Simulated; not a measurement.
# H2Ge2Sr2Ga2, r2SCAN: a self-consistent calculation at fixed positions

Program: an electronic-structure code (development build), plane waves with its own PAW datasets. The cell is strained, with displaced atoms. It was generated, and needn't be a real material.

## Input

Lengths are in Å, energies in eV and positions fractional. Keys for the starting density, mixing and convergence are left out.

```yaml
crystal:
  lattice:
    - [6.332432, 3.654417, -0.101996]
    - [-2.176491, 3.768178, 0.004569]
    - [-0.062942, -0.030107, 5.000227]
  atoms:
    - { symbol: H, position: [0.325555, 0.97222, 0.906994] }
    - { symbol: H, position: [0.839815, 0.526319, 0.920836] }
    - { symbol: Ge, position: [0.165882, 0.54905, 0.431444] }
    - { symbol: Ge, position: [0.642543, 0.007154, 0.435184] }
    - { symbol: Sr, position: [0.990678, 0.983508, 0.995313] }
    - { symbol: Sr, position: [0.496986, 0.508764, 0.991924] }
    - { symbol: Ga, position: [0.331038, 0.003364, 0.548453] }
    - { symbol: Ga, position: [0.818204, 0.511132, 0.563823] }
kpoints:
  mp_grid: { grid: [3, 4, 4], shift: [0.5, 0.5, 0.0] }
magnetization:
  spin_polarized: false
scf:
  occupations: { method: fermi_dirac }
  lower_state_search: "off"
hamiltonian:
  pseudopotentials: { kind: paw }
  xc: r2scan
basis:
  ecutwfc: 500
```

## Result

- Free energy: -23332.7333 eV per cell, -2916.5917 eV per atom (its zero depends on the PAW datasets)
- Energy extrapolated to zero smearing: -23332.7332 eV per cell
- Valence electrons: 76
- k-points at the start of the run: 24
- Spin: not polarised

Electrons near each atom are the smooth valence density's integral over a sphere (radii in Å: H 0.66, Ge 1.40, Sr 1.40, Ga 1.40). The spheres may overlap, only waves up to 11 Å⁻¹ are summed, and the values aren't ionic charges.

| Atom | Electrons |
|---|---|
| H 1 | 0.68 |
| H 2 | 0.68 |
| Ge 3 | 13.03 |
| Ge 4 | 13.09 |
| Sr 5 | 8.02 |
| Sr 6 | 8.06 |
| Ga 7 | 12.25 |
| Ga 8 | 12.10 |

Long-wave Fourier components of the smooth valence density, as the integral over the cell of the density times exp(-iG·r), in electrons:

| h k l | d, Å | Re | Im |
|---|---|---|---|
| 1 0 0 | 7.309 | -2.37 | -0.38 |
| 0 0 1 | 4.999 | -27.1 | -0.66 |
| 0 1 0 | 4.352 | 0.52 | 4.87 |
| 1 0 -1 | 4.181 | 3.75 | 0.52 |
| 1 0 1 | 4.074 | 0.75 | 1.39 |
| 1 -1 0 | 3.740 | -13.0 | -4.10 |
| 1 1 0 | 3.739 | -8.21 | 1.27 |
| 2 0 0 | 3.655 | -9.11 | -1.65 |
| 0 1 1 | 3.286 | -0.17 | -2.65 |
| 0 1 -1 | 3.279 | -1.66 | -0.88 |
| 1 -1 -1 | 3.018 | 16.0 | -1.14 |
| 1 1 -1 | 3.012 | 10.9 | -1.60 |
| 2 0 -1 | 2.990 | 37.8 | 5.36 |
| 1 1 1 | 2.976 | 37.1 | -1.32 |

This state isn't known to be the ground state.
